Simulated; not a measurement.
# Ag3BN3, a composed functional: a self-consistent calculation at fixed positions

Program: an electronic-structure code (development build), plane waves with its own PAW datasets. The cell is a known structure type with other elements put in, at an estimated volume. It was generated, and needn't be a real material.

## Input

Lengths are in Å, energies in eV and positions fractional. Keys for the starting density, mixing and convergence are left out.

```yaml
crystal:
  lattice:
    - [4.917937, 2.839372, 1.122762]
    - [-4.917937, 2.839372, 1.122762]
    - [0.0, -5.678745, 1.122762]
  atoms:
    - { symbol: Ag, position: [0.5005, 0.4995, 0.0] }
    - { symbol: Ag, position: [0.0, 0.5005, 0.4995] }
    - { symbol: Ag, position: [0.4995, 0.0, 0.5005] }
    - { symbol: B, position: [0.0, 0.0, 0.0] }
    - { symbol: "N", position: [0.862, 0.138, 0.0] }
    - { symbol: "N", position: [0.0, 0.862, 0.138] }
    - { symbol: "N", position: [0.138, 0.0, 0.862] }
kpoints:
  mp_grid: { grid: [6, 6, 6], shift: [0.0, 0.0, 0.0] }
magnetization:
  spin_polarized: false
scf:
  occupations: { method: fermi_dirac }
  lower_state_search: "off"
hamiltonian:
  pseudopotentials: { kind: paw }
  xc: { exchange: r2scan, correlation: pbe }
basis:
  ecutwfc: 500
```

## Result

- Free energy: -24116.4376 eV per cell, -3445.2054 eV per atom (its zero depends on the PAW datasets)
- Energy extrapolated to zero smearing: -24116.3553 eV per cell
- Valence electrons: 75
- k-points at the start of the run: 32
- Spin: not polarised

Electrons near each atom are the smooth valence density's integral over a sphere (radii in Å: Ag 1.40, B 1.15, N 1.02). The spheres may overlap, only waves up to 11 Å⁻¹ are summed, and the values aren't ionic charges.

| Atom | Electrons |
|---|---|
| Ag 1 | 18.07 |
| Ag 2 | 18.07 |
| Ag 3 | 18.07 |
| B 4 | 5.37 |
| N 5 | 5.02 |
| N 6 | 5.02 |
| N 7 | 5.02 |

Long-wave Fourier components of the smooth valence density, as its integral over the cell times exp(-iG·r), in electrons:

| h k l | d, Å | Re | Im |
|---|---|---|---|
| 1 -1 0 | 4.918 | -8.94 | -2.57 |
| 0 1 -1 | 4.918 | -8.94 | -2.57 |
| 1 0 -1 | 4.918 | -8.94 | 2.57 |
| 0 0 1 | 3.132 | -3.54 | 0.00 |
| 0 1 0 | 3.132 | -3.54 | 0.00 |
| 1 0 0 | 3.132 | -3.54 | 0.00 |
| 1 -2 1 | 2.839 | -13.2 | 0.00 |
| 2 -1 -1 | 2.839 | -13.2 | 0.00 |
| 1 1 -2 | 2.839 | -13.2 | 0.00 |
| 1 1 -1 | 2.642 | 37.3 | 0.00 |
| 1 -1 1 | 2.642 | 37.3 | 0.00 |
| 1 -1 -1 | 2.642 | 37.3 | 0.00 |
| 2 -2 0 | 2.459 | 29.4 | -6.49 |
| 0 2 -2 | 2.459 | 29.4 | -6.49 |

This state isn't known to be the ground state.
